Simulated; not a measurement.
# Er3Al9, PBE: a self-consistent calculation at fixed positions

Program: an electronic-structure code (development build), plane waves with its own PAW datasets. The cell is a known structure type with other elements put in, then strained and with its atoms displaced. It was generated, and needn't be a real material.

## Input

Lengths are in Å, energies in eV and positions fractional. Keys for the starting density, mixing and convergence are left out.

```yaml
crystal:
  lattice:
    - [6.105223, -0.000697, -0.210174]
    - [-3.053215, 5.22216, 0.12852]
    - [-0.239362, -3.450336, 7.125813]
  atoms:
    - { symbol: Er, position: [0.995784, 0.013833, 0.997779] }
    - { symbol: Al, position: [0.500281, 0.950653, 0.992176] }
    - { symbol: Al, position: [0.02283, 0.492489, 0.966387] }
    - { symbol: Al, position: [0.513632, 0.536247, 0.034633] }
    - { symbol: Er, position: [0.259605, 0.447083, 0.621136] }
    - { symbol: Er, position: [0.804724, 0.585121, 0.363197] }
    - { symbol: Al, position: [0.294463, 0.618655, 0.349715] }
    - { symbol: Al, position: [0.704342, 0.993345, 0.308403] }
    - { symbol: Al, position: [0.313088, 0.000888, 0.333777] }
    - { symbol: Al, position: [0.228986, 0.963881, 0.672444] }
    - { symbol: Al, position: [0.706151, 0.370868, 0.637911] }
    - { symbol: Al, position: [0.66025, 0.969385, 0.631194] }
kpoints:
  mp_grid: { grid: [4, 4, 3], shift: [0.0, 0.0, 0.5] }
magnetization:
  spin_polarized: false
scf:
  occupations: { method: fermi_dirac }
  lower_state_search: "off"
hamiltonian:
  pseudopotentials: { kind: paw }
  xc: pbe
basis:
  ecutwfc: 420
```

## Result

- Free energy: -41096.8427 eV per cell, -3424.7369 eV per atom (its zero depends on the PAW datasets)
- Energy extrapolated to zero smearing: -41096.0157 eV per cell
- Valence electrons: 93
- k-points at the start of the run: 26
- Spin: not polarised

Electrons near each atom are the smooth valence density's integral over a sphere (radii in Å: Er 1.40, Al 1.40). The spheres may overlap, only waves up to 11 Å⁻¹ are summed, and the values aren't ionic charges.

| Atom | Electrons |
|---|---|
| Er 1 | 20.09 |
| Al 2 | 2.13 |
| Al 3 | 2.03 |
| Al 4 | 2.14 |
| Er 5 | 20.17 |
| Er 6 | 20.18 |
| Al 7 | 2.51 |
| Al 8 | 2.46 |
| Al 9 | 2.39 |
| Al 10 | 2.15 |
| Al 11 | 2.33 |
| Al 12 | 2.43 |

Long-wave Fourier components of the smooth valence density, as the integral over the cell of the density times exp(-iG·r), in electrons:

| h k l | d, Å | Re | Im |
|---|---|---|---|
| 0 0 1 | 7.129 | -8.35 | -1.56 |
| 1 -1 0 | 5.187 | 24.0 | 2.25 |
| 0 1 -1 | 5.062 | 25.2 | -2.98 |
| 1 0 0 | 5.049 | 19.1 | -0.84 |
| 1 0 -1 | 4.828 | -8.83 | 6.35 |
| 0 1 0 | 4.708 | -12.3 | 3.24 |
| 1 -1 1 | 4.609 | -11.3 | 4.49 |
| 1 -1 -1 | 3.875 | 31.5 | 0.24 |
| 0 1 -2 | 3.719 | 29.8 | -4.54 |
| 1 0 1 | 3.654 | 35.1 | -1.76 |
| 0 0 2 | 3.564 | 15.0 | 0.08 |
| 1 0 -2 | 3.411 | 42.9 | -9.44 |
| 0 1 1 | 3.323 | 43.3 | -2.55 |
| 1 -1 2 | 3.221 | 42.5 | 1.89 |

This state isn't known to be the ground state. Spin polarisation was switched off, and a magnetic state may lie much lower.
